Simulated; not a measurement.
# SiTe2, ωPBEh: a self-consistent calculation at fixed positions

Program: an electronic-structure code (development build), plane waves with its own PAW datasets. The cell is strained, with displaced atoms. It was generated, and needn't be a real material.

## Input

Lengths are in Å, energies in eV and positions fractional. Keys for the starting density, mixing and convergence are left out.

```yaml
crystal:
  lattice:
    - [4.369996, 0.014406, 0.01578]
    - [-2.172522, 3.762381, -0.020652]
    - [0.024739, -0.023103, 6.893129]
  atoms:
    - { symbol: Si, position: [0.019148, 0.004664, 0.988112] }
    - { symbol: Te, position: [0.334864, 0.657948, 0.261598] }
    - { symbol: Te, position: [0.705847, 0.368654, 0.749805] }
kpoints:
  mp_grid: { grid: [3, 3, 2], shift: [0, 0, 0] }
magnetization:
  spin_polarized: false
scf:
  occupations: { method: cold, width: 0.0202 }
hamiltonian:
  pseudopotentials: { kind: paw }
  xc: wpbeh
basis:
  ecutwfc: 420
```

## Result

The hybrid ran on the mesh above. Its free energy and density were then corrected to a 5×5×3 mesh, by adding the change that a PBE run showed between the two meshes.

- Free energy: -14596.7311 eV per cell, -4865.5770 eV per atom (its zero depends on the PAW datasets)
- Valence electrons: 36
- k-points at the start of the run: 10
- Spin: not polarised

Electrons near each atom are the smooth valence density's integral over a sphere (radii in Å: Si 1.40, Te 1.40). The spheres may overlap, only waves up to 11 Å⁻¹ are summed, and the values aren't ionic charges.

| Atom | Electrons |
|---|---|
| Si 1 | 2.63 |
| Te 2 | 13.87 |
| Te 3 | 13.89 |

Long-wave Fourier components of the smooth valence density, as its integral over the cell times exp(-iG·r), in electrons:

| h k l | d, Å | Re | Im |
|---|---|---|---|
| 0 0 1 | 6.893 | 1.99 | 0.21 |
| 1 0 0 | 3.792 | -7.09 | 0.92 |
| 1 -1 0 | 3.770 | -9.10 | 0.34 |
| 0 1 0 | 3.769 | -12.0 | 1.09 |
| 0 0 2 | 3.446 | -19.4 | 1.67 |
| 1 0 1 | 3.326 | -16.9 | 2.93 |
| 1 -1 1 | 3.321 | 19.2 | -1.46 |
| 1 0 -1 | 3.318 | 20.0 | -1.98 |
| 0 1 -1 | 3.317 | -14.3 | 0.62 |
| 0 1 1 | 3.298 | 17.5 | -1.90 |
| 1 -1 -1 | 3.294 | -16.1 | -0.05 |
| 1 -1 2 | 2.556 | 7.06 | -0.72 |
| 1 0 2 | 2.554 | 7.58 | -1.44 |
| 0 1 -2 | 2.552 | 11.1 | -0.21 |

This state isn't known to be the ground state.
